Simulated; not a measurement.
# NbRu, PBE +U: a self-consistent calculation at fixed positions

Program: an electronic-structure code (development build), plane waves with its own PAW datasets. The cell is a known structure type with other elements put in, at an estimated volume. It was generated, and needn't be a real material.

## Input

Lengths are in Å, energies in eV and positions fractional. Keys for the starting density, mixing and convergence are left out.

```yaml
crystal:
  lattice:
    - [3.097957, 0.0, 0.0]
    - [0.0, 3.097957, 0.0]
    - [0.0, 0.0, 3.097957]
  atoms:
    - { symbol: Nb, position: [0.5, 0.5, 0.5] }
    - { symbol: Ru, position: [0.0, 0.0, 0.0] }
kpoints:
  mp_grid: { grid: [6, 6, 6], shift: [0.0, 0.0, 0.0] }
magnetization:
  spin_polarized: false
scf:
  occupations: { method: methfessel_paxton, width: 0.0107 }
  lower_state_search: "off"
hamiltonian:
  pseudopotentials: { kind: paw }
  xc: pbe
  hubbard:
    projectors: all-electron-ortho-atomic
    sites: [{ species: Ru, l: d, u_eff: 0.55 }]
basis:
  ecutwfc: 420
```

## Result

- Free energy: -10430.6249 eV per cell, -5215.3125 eV per atom (its zero depends on the PAW datasets)
- Energy extrapolated to zero smearing: -10430.6248 eV per cell
- Valence electrons: 29
- k-points at the start of the run: 20
- Spin: not polarised

Electrons near each atom are the smooth valence density's integral over a sphere (radii in Å: Nb 1.40, Ru 1.40). The spheres may overlap, only waves up to 11 Å⁻¹ are summed, and the values aren't ionic charges.

| Atom | Electrons |
|---|---|
| Nb 1 | 11.65 |
| Ru 2 | 15.51 |

Eigenvalues of the Hubbard occupation matrices (for one spin):

- Ru 2 4d: 0.64 0.64 0.80 0.80 0.80

Long-wave Fourier components of the smooth valence density, as its integral over the cell times exp(-iG·r), in electrons:

| h k l | d, Å | Re | Im |
|---|---|---|---|
| 0 0 1 | 3.098 | 2.93 | 0.00 |
| 0 1 0 | 3.098 | 2.93 | 0.00 |
| 1 0 0 | 3.098 | 2.93 | 0.00 |
| 0 1 1 | 2.191 | 11.0 | 0.00 |
| 0 1 -1 | 2.191 | 11.0 | 0.00 |
| 1 0 1 | 2.191 | 11.0 | 0.00 |
| 1 0 -1 | 2.191 | 11.0 | 0.00 |
| 1 1 0 | 2.191 | 11.0 | 0.00 |
| 1 -1 0 | 2.191 | 11.0 | 0.00 |
| 1 1 1 | 1.789 | 1.73 | 0.00 |
| 1 1 -1 | 1.789 | 1.73 | 0.00 |
| 1 -1 1 | 1.789 | 1.73 | 0.00 |
| 1 -1 -1 | 1.789 | 1.73 | 0.00 |
| 0 0 2 | 1.549 | 5.35 | 0.00 |

This state isn't known to be the ground state.
